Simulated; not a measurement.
# RhN2H, LDA +U: a self-consistent calculation at fixed positions

Program: an electronic-structure code (development build), plane waves with its own PAW datasets. The cell is a known structure type with other elements put in, at an estimated volume. It was generated, and needn't be a real material.

## Input

Lengths are in Å, energies in eV and positions fractional. Keys for the starting density, mixing and convergence are left out.

```yaml
crystal:
  lattice:
    - [2.99356121, 0.0, 0.0]
    - [-1.49678061, 2.59250207, 0.0]
    - [-1.49678061, 0.86416331, 4.60251405]
  atoms:
    - { symbol: Rh, position: [0.0, 0.0, 0.0] }
    - { symbol: "N", position: [0.4051, 0.5949, 0.2153] }
    - { symbol: "N", position: [0.5949, 0.4051, 0.7847] }
    - { symbol: H, position: [0.5, 0.5, 0.5] }
kpoints:
  mp_grid: { grid: [7, 7, 4], shift: [0.0, 0.0, 0.0] }
magnetization:
  spin_polarized: false
scf:
  occupations: { method: fermi_dirac }
  lower_state_search: "off"
hamiltonian:
  pseudopotentials: { kind: paw }
  xc: lda
  hubbard:
    projectors: all-electron-ortho-atomic
    sites: [{ species: Rh, l: d, u: 3.93, j: 0.66 }]
basis:
  ecutwfc: 420
```

## Result

- Free energy: -7037.3509 eV per cell, -1759.3377 eV per atom (its zero depends on the PAW datasets)
- Energy extrapolated to zero smearing: -7037.3076 eV per cell
- Valence electrons: 28
- k-points at the start of the run: 60
- Spin: not polarised

Electrons near each atom are the smooth valence density's integral over a sphere (radii in Å: Rh 1.40, N 1.02, H 0.66). The spheres may overlap, only waves up to 11 Å⁻¹ are summed, and the values aren't ionic charges.

| Atom | Electrons |
|---|---|
| Rh 1 | 17.24 |
| N 2 | 4.92 |
| N 3 | 4.92 |
| H 4 | 0.71 |

Eigenvalues of the Hubbard occupation matrices (for one spin):

- Rh 1 4d: 0.56 0.56 0.89 0.89 0.90

Long-wave Fourier components of the smooth valence density, as its integral over the cell times exp(-iG·r), in electrons:

| h k l | d, Å | Re | Im |
|---|---|---|---|
| 0 0 1 | 4.603 | 14.7 | 0.00 |
| 1 0 0 | 2.548 | 3.93 | 0.00 |
| 0 1 0 | 2.548 | 3.93 | 0.00 |
| 1 -1 -1 | 2.548 | 3.93 | 0.00 |
| 1 0 -1 | 2.427 | 11.0 | 0.00 |
| 0 1 1 | 2.427 | 11.0 | 0.00 |
| 1 -1 0 | 2.427 | 11.1 | 0.00 |
| 0 0 2 | 2.301 | 3.90 | 0.00 |
| 1 0 1 | 2.073 | 4.27 | 0.00 |
| 0 1 -1 | 2.073 | 4.27 | 0.00 |
| 1 -1 -2 | 2.073 | 4.26 | 0.00 |
| 1 0 -2 | 1.890 | 9.31 | 0.00 |
| 0 1 2 | 1.890 | 9.31 | 0.00 |
| 1 -1 1 | 1.890 | 9.31 | 0.00 |

This state isn't known to be the ground state.
